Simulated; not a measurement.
# CsF6Bi, B3LYP: a self-consistent calculation at fixed positions

Program: an electronic-structure code (development build), plane waves with its own PAW datasets. The cell is strained, with displaced atoms. It was generated, and needn't be a real material.

## Input

Lengths are in Å, energies in eV and positions fractional. Keys for the starting density, mixing and convergence are left out.

```yaml
crystal:
  lattice:
    - [4.174026, 2.406873, 2.835651]
    - [-4.075071, 2.267566, 2.809016]
    - [-0.071165, -4.642954, 2.796192]
  atoms:
    - { symbol: Cs, position: [0.522955, 0.517371, 0.415816] }
    - { symbol: F, position: [0.704631, 0.79719, 0.133664] }
    - { symbol: F, position: [0.116532, 0.733861, 0.827811] }
    - { symbol: F, position: [0.813511, 0.137256, 0.655761] }
    - { symbol: F, position: [0.269743, 0.164623, 0.894147] }
    - { symbol: F, position: [0.890815, 0.316224, 0.157508] }
    - { symbol: F, position: [0.225494, 0.903376, 0.280584] }
    - { symbol: Bi, position: [0.012759, 0.036064, 0.980806] }
kpoints:
  mp_grid: { grid: [2, 2, 2], shift: [0, 0, 0] }
magnetization:
  spin_polarized: false
scf:
  occupations: { method: fermi_dirac }
hamiltonian:
  pseudopotentials: { kind: paw }
  xc: b3lyp
basis:
  ecutwfc: 420
```

## Result

The hybrid ran on the mesh above. Its free energy and density were then corrected to a 3×4×4 mesh, by adding the change that a BLYP run showed between the two meshes.

- Free energy: -22961.1911 eV per cell, -2870.1489 eV per atom (its zero depends on the PAW datasets)
- Valence electrons: 66
- k-points at the start of the run: 8
- Spin: not polarised

Electrons near each atom are the smooth valence density's integral over a sphere (radii in Å: Cs 1.40, F 0.96, Bi 1.40). The spheres may overlap, only waves up to 11 Å⁻¹ are summed, and the values aren't ionic charges.

| Atom | Electrons |
|---|---|
| Cs 1 | 6.70 |
| F 2 | 6.65 |
| F 3 | 6.73 |
| F 4 | 6.67 |
| F 5 | 7.01 |
| F 6 | 6.72 |
| F 7 | 6.69 |
| Bi 8 | 13.87 |

Long-wave Fourier components of the smooth valence density, as the integral over the cell of the density times exp(-iG·r), in electrons:

| h k l | d, Å | Re | Im |
|---|---|---|---|
| 1 0 0 | 5.506 | 16.3 | -0.86 |
| 0 1 0 | 5.381 | 16.8 | -1.84 |
| 0 0 1 | 5.358 | 17.3 | -3.30 |
| 1 -1 0 | 4.123 | 8.96 | -0.55 |
| 1 0 -1 | 4.112 | 10.6 | -9.56 |
| 0 1 -1 | 3.993 | 6.73 | -4.89 |
| 0 1 1 | 3.627 | 16.4 | 2.67 |
| 1 1 0 | 3.623 | 16.2 | -9.47 |
| 1 0 1 | 3.616 | 18.5 | 1.29 |
| 1 -1 -1 | 3.303 | 8.46 | -0.85 |
| 1 -1 1 | 3.233 | 9.45 | -2.29 |
| 1 1 -1 | 3.232 | 8.40 | -7.19 |
| 1 1 1 | 2.813 | -15.7 | -1.53 |
| 2 0 0 | 2.753 | -7.13 | -1.24 |

This state isn't known to be the ground state.
